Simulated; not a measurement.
# HfSnAg2S4, Hartree-Fock: a self-consistent calculation at fixed positions

Program: an electronic-structure code (development build), plane waves with its own PAW datasets. The cell is a known structure type with other elements put in, at an estimated volume. It was generated, and needn't be a real material.

## Input

Lengths are in Å, energies in eV and positions fractional. Keys for the starting density, mixing and convergence are left out.

```yaml
crystal:
  lattice:
    - [0.0, 5.801185, 0.0]
    - [5.801185, 0.0, 0.0]
    - [2.900592, 2.900592, -5.538414]
  atoms:
    - { symbol: Hf, position: [0.0, 0.0, 0.0] }
    - { symbol: Sn, position: [0.5, 0.5, 0.0] }
    - { symbol: Ag, position: [0.25, 0.75, 0.5] }
    - { symbol: Ag, position: [0.75, 0.25, 0.5] }
    - { symbol: S, position: [0.377, 0.377, 0.736] }
    - { symbol: S, position: [0.623, 0.113, 0.264] }
    - { symbol: S, position: [0.887, 0.887, 0.736] }
    - { symbol: S, position: [0.113, 0.623, 0.264] }
kpoints:
  mp_grid: { grid: [2, 2, 2], shift: [0, 0, 0] }
magnetization:
  spin_polarized: false
scf:
  occupations: { method: fermi_dirac }
hamiltonian:
  pseudopotentials: { kind: paw }
  xc: hf
basis:
  ecutwfc: 420
```

## Result

The hybrid ran on the mesh above. Its free energy and density were then corrected to a 4×4×3 mesh, by adding the change that a PBE run showed between the two meshes.

- Free energy: -40184.2128 eV per cell, -5023.0266 eV per atom (its zero depends on the PAW datasets)
- Valence electrons: 102
- k-points at the start of the run: 4
- Spin: not polarised

Electrons near each atom are the smooth valence density's integral over a sphere (radii in Å: Hf 1.40, Sn 1.40, Ag 1.40, S 1.32). The spheres may overlap, only waves up to 11 Å⁻¹ are summed, and the values aren't ionic charges.

| Atom | Electrons |
|---|---|
| Hf 1 | 23.63 |
| Sn 2 | 12.19 |
| Ag 3 | 18.30 |
| Ag 4 | 18.30 |
| S 5 | 5.62 |
| S 6 | 5.62 |
| S 7 | 5.62 |
| S 8 | 5.62 |

Long-wave Fourier components of the smooth valence density, as its integral over the cell times exp(-iG·r), in electrons:

| h k l | d, Å | Re | Im |
|---|---|---|---|
| 0 0 1 | 5.538 | -1.25 | 0.00 |
| 0 1 0 | 5.139 | 11.1 | 0.00 |
| 1 0 0 | 5.139 | 11.1 | 0.00 |
| 0 1 1 | 5.139 | 11.1 | 0.00 |
| 1 0 1 | 5.139 | 11.1 | 0.00 |
| 1 -1 0 | 4.102 | -0.03 | 0.00 |
| 1 1 1 | 4.102 | -0.03 | 0.00 |
| 1 1 0 | 3.296 | 53.9 | 12.6 |
| 1 -1 1 | 3.296 | 53.9 | 12.6 |
| 1 -1 -1 | 3.296 | 53.9 | -12.6 |
| 1 1 2 | 3.296 | 53.9 | -12.6 |
| 0 1 -1 | 3.115 | 8.80 | 0.00 |
| 1 0 -1 | 3.115 | 8.80 | 0.00 |
| 0 1 2 | 3.115 | 8.80 | 0.00 |

This state isn't known to be the ground state.
